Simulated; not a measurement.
# Zn2Cr4S8, PBE: a self-consistent calculation at fixed positions

Program: an electronic-structure code (development build), plane waves with its own PAW datasets. The cell is strained, with displaced atoms. It was generated, and needn't be a real material.

## Input

Lengths are in Å, energies in eV and positions fractional. Keys for the starting density, mixing and convergence are left out.

```yaml
crystal:
  lattice:
    - [0.068808, 5.025466, 4.888263]
    - [5.036669, 0.035016, 4.922055]
    - [5.004636, 5.027226, 0.067048]
  atoms:
    - { symbol: Zn, position: [0.125772, 0.148063, 0.093844] }
    - { symbol: Zn, position: [0.879568, 0.88371, 0.85717] }
    - { symbol: Cr, position: [0.510526, 0.471529, 0.535086] }
    - { symbol: Cr, position: [0.963369, 0.501904, 0.514628] }
    - { symbol: Cr, position: [0.511465, 0.489138, 0.023759] }
    - { symbol: Cr, position: [0.494244, 0.000574, 0.509544] }
    - { symbol: S, position: [0.264702, 0.266508, 0.258935] }
    - { symbol: S, position: [0.256968, 0.742834, 0.747438] }
    - { symbol: S, position: [0.261752, 0.277253, 0.734834] }
    - { symbol: S, position: [0.769466, 0.252569, 0.7495] }
    - { symbol: S, position: [0.739886, 0.242566, 0.271346] }
    - { symbol: S, position: [0.710754, 0.774781, 0.730529] }
    - { symbol: S, position: [0.267521, 0.758482, 0.228785] }
    - { symbol: S, position: [0.77519, 0.736327, 0.245848] }
kpoints:
  mp_grid: { grid: [3, 3, 3], shift: [0.0, 0.0, 0.5] }
magnetization:
  spin_polarized: false
scf:
  occupations: { method: fermi_dirac }
  lower_state_search: "off"
hamiltonian:
  pseudopotentials: { kind: paw }
  xc: pbe
basis:
  ecutwfc: 420
```

## Result

- Free energy: -27369.7757 eV per cell, -1954.9840 eV per atom (its zero depends on the PAW datasets)
- Energy extrapolated to zero smearing: -27369.4407 eV per cell
- Valence electrons: 128
- k-points at the start of the run: 14
- Spin: not polarised

Electrons near each atom are the smooth valence density's integral over a sphere (radii in Å: Zn 1.40, Cr 1.40, S 1.32). The spheres may overlap, only waves up to 11 Å⁻¹ are summed, and the values aren't ionic charges.

| Atom | Electrons |
|---|---|
| Zn 1 | 11.90 |
| Zn 2 | 11.92 |
| Cr 3 | 13.44 |
| Cr 4 | 13.47 |
| Cr 5 | 13.40 |
| Cr 6 | 13.50 |
| S 7 | 5.43 |
| S 8 | 5.45 |
| S 9 | 5.64 |
| S 10 | 5.62 |
| S 11 | 5.48 |
| S 12 | 5.51 |
| S 13 | 5.33 |
| S 14 | 5.40 |

Long-wave Fourier components of the smooth valence density, as its integral over the cell times exp(-iG·r), in electrons:

| h k l | d, Å | Re | Im |
|---|---|---|---|
| 1 1 1 | 5.787 | 11.6 | 0.07 |
| 0 1 0 | 5.733 | -10.9 | -4.28 |
| 0 0 1 | 5.682 | -10.1 | 5.08 |
| 1 0 0 | 5.680 | -11.3 | 3.54 |
| 1 0 1 | 5.009 | 1.35 | -3.99 |
| 0 1 1 | 4.985 | -0.04 | 1.42 |
| 1 1 0 | 4.871 | -0.32 | -0.57 |
| 1 1 2 | 3.546 | -19.0 | -9.03 |
| 1 -1 0 | 3.521 | 17.5 | -3.70 |
| 1 2 1 | 3.520 | -18.0 | 0.14 |
| 2 1 1 | 3.503 | -18.8 | 6.75 |
| 0 1 -1 | 3.480 | 16.7 | -1.56 |
| 1 0 -1 | 3.449 | 18.0 | -4.74 |
| 2 1 2 | 3.029 | -32.9 | 1.70 |

This state isn't known to be the ground state.
